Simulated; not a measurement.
# CGa2, PBE0 with spin-orbit coupling: a self-consistent calculation at fixed positions

Program: an electronic-structure code (development build), plane waves with its own PAW datasets. The cell is a known structure type with other elements put in, at an estimated volume. It was generated, and needn't be a real material.

## Input

Lengths are in Å, energies in eV and positions fractional. Keys for the starting density, mixing and convergence are left out.

```yaml
crystal:
  lattice:
    - [0.0, 3.160416, 0.0]
    - [3.160416, 0.0, 0.0]
    - [1.580208, 1.580208, -3.876724]
  atoms:
    - { symbol: C, position: [0.0, 0.0, 0.0] }
    - { symbol: Ga, position: [0.333, 0.333, 0.334] }
    - { symbol: Ga, position: [0.667, 0.667, 0.666] }
kpoints:
  mp_grid: { grid: [4, 4, 3], shift: [0, 0, 0] }
magnetization:
  noncollinear: true
  spin_orbit: true
scf:
  occupations: { method: fermi_dirac }
hamiltonian:
  pseudopotentials: { kind: paw_fr }
  xc: pbe0
basis:
  ecutwfc: 420
```

## Result

The hybrid ran on the mesh above. Its free energy and density were then corrected to a 6×6×5 mesh, by adding the change that a PBE run showed between the two meshes.

- Free energy: -7811.7946 eV per cell, -2603.9315 eV per atom (its zero depends on the PAW datasets)
- Valence electrons: 30
- k-points at the start of the run: 17
- Spin: spinor wavefunctions, with every site's spin moment under 0.01 μB

Electrons near each atom are the smooth valence density's integral over a sphere (radii in Å: C 1.06, Ga 1.40). The spheres may overlap, only waves up to 11 Å⁻¹ are summed, and the values aren't ionic charges.

| Atom | Electrons |
|---|---|
| C 1 | 3.26 |
| Ga 2 | 12.19 |
| Ga 3 | 12.19 |

Long-wave Fourier components of the smooth valence density, as its integral over the cell times exp(-iG·r), in electrons:

| h k l | d, Å | Re | Im |
|---|---|---|---|
| 0 0 1 | 3.877 | -7.39 | 0.00 |
| 0 1 0 | 2.927 | -6.67 | 0.00 |
| 0 1 1 | 2.927 | -6.68 | 0.00 |
| 1 0 0 | 2.927 | -6.67 | 0.00 |
| 1 0 1 | 2.927 | -6.68 | 0.00 |
| 1 1 1 | 2.235 | 16.4 | 0.00 |
| 1 -1 0 | 2.235 | 16.4 | 0.00 |
| 0 1 2 | 2.001 | 15.0 | 0.00 |
| 0 1 -1 | 2.001 | 15.0 | 0.00 |
| 1 0 2 | 2.001 | 15.0 | 0.00 |
| 1 0 -1 | 2.001 | 15.0 | 0.00 |
| 0 0 2 | 1.938 | -5.55 | 0.00 |
| 1 1 0 | 1.936 | -5.87 | 0.00 |
| 1 1 2 | 1.936 | -5.90 | 0.00 |

This state isn't known to be the ground state.
